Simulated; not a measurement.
# TbO2, r2SCAN: a self-consistent calculation at fixed positions

Program: an electronic-structure code (development build), plane waves with its own PAW datasets. The system is an isolated atom, molecule or cluster in a periodic box.

## Input

Lengths are in Å, energies in eV and positions fractional. Keys for the starting density, mixing and convergence are left out.

```yaml
crystal:
  lattice:
    - [13.830793, 0.0, 0.0]
    - [0.0, 13.830793, 0.0]
    - [0.0, 0.0, 13.830793]
  atoms:
    - { symbol: Tb, position: [0.5, 0.5, 0.5] }
    - { symbol: O, position: [0.5, 0.5, 0.650951303] }
    - { symbol: O, position: [0.5, 0.5, 0.349048697] }
kpoints:
  mp_grid: { grid: [1, 1, 1], shift: [0.0, 0.0, 0.0] }
magnetization:
  spin_polarized: false
scf:
  occupations: { method: gaussian, width: 0.0102 }
hamiltonian:
  pseudopotentials: { kind: paw }
  xc: r2scan
total_charge: 1
basis:
  ecutwfc: 500
```

## Result

- Free energy: -11077.4980 eV per cell, -3692.4993 eV per atom (its zero depends on the PAW datasets)
- Energy extrapolated to zero smearing: -11077.4980 eV per cell
- Valence electrons: 30
- k-points at the start of the run: 1 (the crystal's symmetry wasn't imposed)
- Spin: not polarised

Electrons near each atom are the smooth valence density's integral over a sphere (radii in Å: Tb 1.40, O 0.95). The spheres may overlap, only waves up to 11 Å⁻¹ are summed, and the values aren't ionic charges.

| Atom | Electrons |
|---|---|
| Tb 1 | 16.82 |
| O 2 | 5.33 |
| O 3 | 5.32 |

Long-wave Fourier components of the smooth valence density, as its integral over the cell times exp(-iG·r), in electrons:

| h k l | d, Å | Re | Im |
|---|---|---|---|
| 0 0 1 | 13.831 | -24.2 | 0.00 |
| 0 1 0 | 13.831 | -29.4 | 0.00 |
| 1 0 0 | 13.831 | -29.4 | 0.00 |
| 0 1 1 | 9.780 | 23.8 | 0.00 |
| 0 1 -1 | 9.780 | 23.8 | 0.00 |
| 1 0 1 | 9.780 | 23.8 | 0.00 |
| 1 0 -1 | 9.780 | 23.8 | 0.00 |
| 1 1 0 | 9.780 | 28.9 | 0.00 |
| 1 -1 0 | 9.780 | 28.9 | 0.00 |
| 1 1 1 | 7.985 | -23.4 | 0.00 |
| 1 1 -1 | 7.985 | -23.4 | 0.00 |
| 1 -1 1 | 7.985 | -23.4 | 0.00 |
| 1 -1 -1 | 7.985 | -23.4 | 0.00 |
| 0 0 2 | 6.915 | 12.2 | 0.00 |

This state isn't known to be the ground state.
